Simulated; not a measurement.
# Cd4Y2, a composed functional: a self-consistent calculation at fixed positions

Program: an electronic-structure code (development build), plane waves with its own PAW datasets. The cell is a crystal's, with a point defect. It was generated, and needn't be a real material.

## Input

Lengths are in Å, energies in eV and positions fractional. Keys for the starting density, mixing and convergence are left out.

```yaml
crystal:
  lattice:
    - [4.963565, 0.018466, -0.033567]
    - [-2.489862, 4.185914, 3.445312]
    - [2.441718, -4.195831, 3.423721]
  atoms:
    - { symbol: Cd, position: [0.326526, 0.097642, 0.388526] }
    - { symbol: Cd, position: [0.314824, 0.59577, 0.916398] }
    - { symbol: Cd, position: [0.640138, 0.453472, 0.117493] }
    - { symbol: "Y", position: [0.698832, 0.886653, 0.560176] }
    - { symbol: Cd, position: [0.059191, 0.004314, 0.949627] }
    - { symbol: "Y", position: [0.96795, 0.506967, 0.507685] }
kpoints:
  mp_grid: { grid: [3, 2, 2], shift: [0, 0, 0] }
magnetization:
  spin_polarized: false
scf:
  occupations: { method: fermi_dirac }
hamiltonian:
  pseudopotentials: { kind: paw }
  xc:
    exchange: pbe
    correlation: pbe
    exx: [{ coeff: 0.153, omega: 0.616 }, { coeff: 0.08 }]
basis:
  ecutwfc: 420
```

## Result

The hybrid ran on the mesh above. Its free energy and density were then corrected to a 4×4×4 mesh, by adding the change that a PBE run showed between the two meshes.

- Free energy: -40725.4997 eV per cell, -6787.5833 eV per atom (its zero depends on the PAW datasets)
- Valence electrons: 102
- k-points at the start of the run: 8
- Spin: not polarised

Electrons near each atom are the smooth valence density's integral over a sphere (radii in Å: Cd 1.40, Y 1.40). The spheres may overlap, only waves up to 11 Å⁻¹ are summed, and the values aren't ionic charges.

| Atom | Electrons |
|---|---|
| Cd 1 | 18.90 |
| Cd 2 | 18.86 |
| Cd 3 | 18.88 |
| Y 4 | 9.04 |
| Cd 5 | 18.72 |
| Y 6 | 8.90 |

Long-wave Fourier components of the smooth valence density, as the integral over the cell of the density times exp(-iG·r), in electrons:

| h k l | d, Å | Re | Im |
|---|---|---|---|
| 0 0 1 | 5.324 | 15.1 | -5.30 |
| 0 1 0 | 5.310 | -1.40 | 0.18 |
| 1 0 0 | 4.287 | -4.33 | -14.3 |
| 1 -1 1 | 4.259 | -9.85 | 3.60 |
| 0 1 -1 | 4.200 | -0.25 | 4.56 |
| 1 -1 0 | 4.049 | 16.1 | -15.4 |
| 1 0 1 | 3.997 | 7.76 | 6.68 |
| 0 1 1 | 3.434 | -28.1 | 7.77 |
| 1 0 -1 | 2.926 | -2.96 | -14.4 |
| 1 -2 1 | 2.904 | 10.9 | 7.38 |
| 1 1 0 | 2.902 | 13.4 | -9.73 |
| 1 -1 2 | 2.889 | 1.35 | 2.56 |
| 1 -1 -1 | 2.698 | 36.1 | 6.10 |
| 1 -2 0 | 2.687 | 36.1 | -6.00 |

This state isn't known to be the ground state.
